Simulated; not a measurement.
# Cu2Sc2O4, PBE: a self-consistent calculation at fixed positions

Program: an electronic-structure code (development build), plane waves with its own PAW datasets. The cell is a slab in vacuum. It was generated, and needn't be a real material.

## Input

Lengths are in Å, energies in eV and positions fractional. Keys for the starting density, mixing and convergence are left out.

```yaml
crystal:
  lattice:
    - [3.300182, 0.0, 0.0]
    - [0.030574, -11.189898, 0.0]
    - [0.0, 0.0, 19.06865621]
  atoms:
    - { symbol: Cu, position: [0.096745, 0.237808, 0.54807815] }
    - { symbol: Cu, position: [0.604977, 0.73606, 0.49793085] }
    - { symbol: Sc, position: [0.086212, 0.984901, 0.45093114] }
    - { symbol: Sc, position: [0.093242, 0.491379, 0.44575768] }
    - { symbol: O, position: [0.13627, 0.077022, 0.54480073] }
    - { symbol: O, position: [0.617332, 0.581079, 0.50040412] }
    - { symbol: O, position: [0.151377, 0.401761, 0.55424232] }
    - { symbol: O, position: [0.614293, 0.901578, 0.50020118] }
kpoints:
  mp_grid: { grid: [5, 2, 1], shift: [0.5, 0.5, 0.0] }
magnetization:
  spin_polarized: false
scf:
  occupations: { method: fermi_dirac }
  lower_state_search: "off"
hamiltonian:
  pseudopotentials: { kind: paw }
  xc: pbe
efield:
  axis: 3
  dipole_correction: true
basis:
  ecutwfc: 420
```

## Result

- Free energy: -19788.6456 eV per cell, -2473.5807 eV per atom (its zero depends on the PAW datasets)
- Energy extrapolated to zero smearing: -19788.5404 eV per cell
- Valence electrons: 84
- k-points at the start of the run: 5
- Spin: not polarised

Electrons near each atom are the smooth valence density's integral over a sphere (radii in Å: Cu 1.40, Sc 1.40, O 0.95). The spheres may overlap, only waves up to 11 Å⁻¹ are summed, and the values aren't ionic charges.

| Atom | Electrons |
|---|---|
| Cu 1 | 18.86 |
| Cu 2 | 19.13 |
| Sc 3 | 9.65 |
| Sc 4 | 9.39 |
| O 5 | 5.52 |
| O 6 | 5.63 |
| O 7 | 5.42 |
| O 8 | 5.61 |

Long-wave Fourier components of the smooth valence density, as its integral over the cell times exp(-iG·r), in electrons:

| h k l | d, Å | Re | Im |
|---|---|---|---|
| 0 0 1 | 19.069 | -80.5 | 2.38 |
| 0 1 0 | 11.190 | -0.19 | 0.53 |
| 0 1 1 | 9.651 | 7.73 | -1.04 |
| 0 1 -1 | 9.651 | -7.63 | -2.26 |
| 0 0 2 | 9.534 | 70.9 | -4.91 |
| 0 1 2 | 7.257 | -14.1 | 3.70 |
| 0 1 -2 | 7.257 | 14.6 | 5.89 |
| 0 0 3 | 6.356 | -57.3 | 7.32 |
| 0 2 0 | 5.595 | -6.73 | -1.81 |
| 0 1 3 | 5.527 | 18.6 | -7.95 |
| 0 1 -3 | 5.527 | -19.9 | -10.8 |
| 0 2 1 | 5.369 | 8.25 | -6.61 |
| 0 2 -1 | 5.369 | 6.15 | 10.5 |
| 0 2 2 | 4.825 | -10.4 | 13.4 |

This state isn't known to be the ground state.
